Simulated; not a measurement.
# Cd4Sm8, PBE: a self-consistent calculation at fixed positions

Program: an electronic-structure code (development build), plane waves with its own PAW datasets. The cell is a known structure type with other elements put in, at an estimated volume. It was generated, and needn't be a real material.

## Input

Lengths are in Å, energies in eV and positions fractional. Keys for the starting density, mixing and convergence are left out.

```yaml
crystal:
  lattice:
    - [0.0, 0.0, 11.72109463]
    - [3.94328436, -3.94328436, 2.93027366]
    - [3.94328436, 3.94328436, -2.93027366]
  atoms:
    - { symbol: Cd, position: [0.125, 0.0, 0.0], spin: 2.13 }
    - { symbol: Cd, position: [0.625, 0.0, 0.0], spin: 2.13 }
    - { symbol: Cd, position: [0.375, 0.0, 0.0], spin: 2.13 }
    - { symbol: Cd, position: [0.875, 0.0, 0.0], spin: 2.13 }
    - { symbol: Sm, position: [0.3296, 0.5, 0.8184], spin: 2.13 }
    - { symbol: Sm, position: [0.8296, 0.5, 0.8184], spin: 2.13 }
    - { symbol: Sm, position: [0.0796, 0.1816, 0.5], spin: 2.13 }
    - { symbol: Sm, position: [0.5796, 0.1816, 0.5], spin: 2.13 }
    - { symbol: Sm, position: [0.1704, 0.5, 0.1816], spin: 2.13 }
    - { symbol: Sm, position: [0.6704, 0.5, 0.1816], spin: 2.13 }
    - { symbol: Sm, position: [0.4204, 0.8184, 0.5], spin: 2.13 }
    - { symbol: Sm, position: [0.9204, 0.8184, 0.5], spin: 2.13 }
kpoints:
  mp_grid: { grid: [2, 3, 3], shift: [0.5, 0.5, 0.5] }
magnetization:
  spin_polarized: true
scf:
  occupations: { method: fermi_dirac }
  lower_state_search: "off"
hamiltonian:
  pseudopotentials: { kind: paw }
  xc: pbe
basis:
  ecutwfc: 420
```

## Result

- Free energy: -98976.6397 eV per cell, -8248.0533 eV per atom (its zero depends on the PAW datasets)
- Valence electrons: 208
- Spin: collinear

Electrons near each atom are the smooth valence density's integral over a sphere (radii in Å: Cd 1.40, Sm 1.40). The spheres may overlap, only waves up to 11 Å⁻¹ are summed, and the values aren't ionic charges. The spin moments are the program's own, from other spheres that don't overlap.

| Atom | Electrons | Spin moment, μB |
|---|---|---|
| Cd 1 | 18.86 | 0.04 |
| Cd 2 | 18.86 | 0.04 |
| Cd 3 | 18.86 | 0.04 |
| Cd 4 | 18.86 | 0.04 |
| Sm 5 | 13.77 | 5.98 |
| Sm 6 | 13.77 | 5.98 |
| Sm 7 | 13.77 | 5.98 |
| Sm 8 | 13.77 | 5.98 |
| Sm 9 | 13.77 | 5.98 |
| Sm 10 | 13.77 | 5.98 |
| Sm 11 | 13.77 | 5.98 |
| Sm 12 | 13.77 | 5.98 |

Long-wave Fourier components of the smooth valence density, as its integral over the cell times exp(-iG·r), in electrons:

| h k l | d, Å | Re | Im |
|---|---|---|---|
| 0 0 1 | 5.577 | 40.2 | 0.00 |
| 0 1 0 | 5.577 | 40.2 | 0.00 |
| 0 1 1 | 3.943 | 26.5 | 0.00 |
| 0 1 -1 | 3.943 | 26.5 | 0.00 |
| 2 1 -2 | 3.022 | -53.8 | 0.00 |
| 2 2 -1 | 3.022 | 53.8 | 0.00 |
| 2 0 -2 | 3.022 | 53.9 | 0.00 |
| 2 2 0 | 3.022 | -53.9 | 0.00 |
| 2 1 1 | 3.022 | 53.8 | 0.00 |
| 2 -1 -1 | 3.022 | -53.8 | 0.00 |
| 2 0 1 | 3.022 | -53.8 | 0.00 |
| 2 -1 0 | 3.022 | 53.8 | 0.00 |
| 4 1 -1 | 2.930 | 15.5 | 0.00 |
| 0 0 2 | 2.788 | 62.0 | 0.00 |

This state isn't known to be the ground state. An open f shell has many self-consistent states, and a run often ends in a higher one.
